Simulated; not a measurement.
# CoCeO2, a composed functional: a self-consistent calculation at fixed positions

Program: an electronic-structure code (development build), plane waves with its own PAW datasets. The cell is a known structure type with other elements put in, at an estimated volume. It was generated, and needn't be a real material.

## Input

Lengths are in Å, energies in eV and positions fractional. Keys for the starting density, mixing and convergence are left out.

```yaml
crystal:
  lattice:
    - [3.731308, 0.0, 0.0]
    - [-1.865654, 3.231411, 0.0]
    - [0.0, -2.15427, 5.553122]
  atoms:
    - { symbol: Co, position: [0.0, 0.0, 0.0], spin: 3.0 }
    - { symbol: Ce, position: [0.5, 0.0, 0.5], spin: 1.0 }
    - { symbol: O, position: [0.108, 0.216, 0.324] }
    - { symbol: O, position: [0.892, 0.784, 0.676] }
kpoints:
  mp_grid: { grid: [6, 6, 3], shift: [0, 0, 0] }
magnetization:
  spin_polarized: true
scf:
  occupations: { method: gaussian, width: 0.1025 }
hamiltonian:
  pseudopotentials: { kind: paw }
  xc: { preset: r2scan0, exx: 0.371 }
basis:
  ecutwfc: 500
```

## Result

- Free energy: -12858.2072 eV per cell, -3214.5518 eV per atom (its zero depends on the PAW datasets)
- Energy extrapolated to zero smearing: -12858.2072 eV per cell
- Valence electrons: 41
- k-points at the start of the run: 34
- Spin: collinear
- Total spin moment of the cell: about 3.0 μB

Electrons near each atom are the smooth valence density's integral over a sphere (radii in Å: Co 1.39, Ce 1.40, O 0.95). The spheres may overlap, only waves up to 11 Å⁻¹ are summed, and the values aren't ionic charges. The spin moments are the program's own, from other spheres that don't overlap.

| Atom | Electrons | Spin moment, μB |
|---|---|---|
| Co 1 | 17.03 | 1.89 |
| Ce 2 | 9.35 | 0.94 |
| O 3 | 5.84 | 0.01 |
| O 4 | 5.84 | 0.01 |

Long-wave Fourier components of the smooth valence density, as its integral over the cell times exp(-iG·r), in electrons:

| h k l | d, Å | Re | Im |
|---|---|---|---|
| 0 0 1 | 5.553 | 1.57 | 0.00 |
| 0 1 -1 | 3.172 | 15.2 | 0.00 |
| 1 0 0 | 3.172 | 15.2 | 0.00 |
| 1 -1 0 | 3.172 | 15.2 | 0.00 |
| 0 1 0 | 3.013 | 19.2 | 0.00 |
| 1 0 -1 | 3.013 | 19.2 | 0.00 |
| 1 -1 1 | 3.013 | 19.2 | 0.00 |
| 0 0 2 | 2.777 | 11.1 | 0.00 |
| 0 1 -2 | 2.553 | 7.48 | 0.00 |
| 1 0 1 | 2.553 | 7.48 | 0.00 |
| 1 -1 -1 | 2.553 | 7.48 | 0.00 |
| 0 1 1 | 2.320 | 0.99 | 0.00 |
| 1 0 -2 | 2.320 | 0.99 | 0.00 |
| 1 -1 2 | 2.320 | 0.99 | 0.00 |

This state isn't known to be the ground state. A hybrid can settle in a wrong state on a partly filled d or f shell, so these values are doubtful.
